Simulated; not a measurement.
# V2Zr2B2, r2SCAN: a self-consistent calculation at fixed positions

Program: an electronic-structure code (development build), plane waves with its own PAW datasets. The cell is a known structure type with other elements put in, at an estimated volume. It was generated, and needn't be a real material.

## Input

Lengths are in Å, energies in eV and positions fractional. Keys for the starting density, mixing and convergence are left out.

```yaml
crystal:
  lattice:
    - [3.481672, 0.0, 0.0]
    - [0.0, 3.481672, 0.0]
    - [0.0, 0.0, 6.79562]
  atoms:
    - { symbol: V, position: [0.0, 0.0, 0.0] }
    - { symbol: V, position: [0.5, 0.5, 0.0] }
    - { symbol: Zr, position: [0.5, 0.0, 0.64] }
    - { symbol: Zr, position: [0.0, 0.5, 0.36] }
    - { symbol: B, position: [0.5, 0.0, 0.255] }
    - { symbol: B, position: [0.0, 0.5, 0.745] }
kpoints:
  mp_grid: { grid: [5, 5, 3], shift: [0.0, 0.0, 0.0] }
magnetization:
  spin_polarized: false
scf:
  occupations: { method: fermi_dirac }
  lower_state_search: "off"
hamiltonian:
  pseudopotentials: { kind: paw }
  xc: r2scan
basis:
  ecutwfc: 500
```

## Result

- Free energy: -14540.3138 eV per cell, -2423.3856 eV per atom (its zero depends on the PAW datasets)
- Energy extrapolated to zero smearing: -14540.2415 eV per cell
- Valence electrons: 56
- k-points at the start of the run: 12
- Spin: not polarised

Electrons near each atom are the smooth valence density's integral over a sphere (radii in Å: V 1.40, Zr 1.40, B 1.15). The spheres may overlap, only waves up to 11 Å⁻¹ are summed, and the values aren't ionic charges.

| Atom | Electrons |
|---|---|
| V 1 | 12.55 |
| V 2 | 12.55 |
| Zr 3 | 10.13 |
| Zr 4 | 10.13 |
| B 5 | 2.80 |
| B 6 | 2.80 |

Long-wave Fourier components of the smooth valence density, as its integral over the cell times exp(-iG·r), in electrons:

| h k l | d, Å | Re | Im |
|---|---|---|---|
| 0 0 1 | 6.796 | 10.3 | 0.00 |
| 0 0 2 | 3.398 | 12.3 | 0.00 |
| 0 1 1 | 3.099 | 0.00 | 6.49 |
| 0 1 -1 | 3.099 | 0.00 | -6.49 |
| 1 0 1 | 3.099 | 0.00 | -6.49 |
| 1 0 -1 | 3.099 | 0.00 | 6.49 |
| 1 1 0 | 2.462 | 3.12 | 0.00 |
| 1 -1 0 | 2.462 | 3.12 | 0.00 |
| 0 1 2 | 2.432 | 0.00 | -8.49 |
| 0 1 -2 | 2.432 | 0.00 | 8.49 |
| 1 0 2 | 2.432 | 0.00 | 8.49 |
| 1 0 -2 | 2.432 | 0.00 | -8.49 |
| 1 1 1 | 2.315 | 18.5 | 0.00 |
| 1 1 -1 | 2.315 | 18.5 | 0.00 |

This state isn't known to be the ground state.
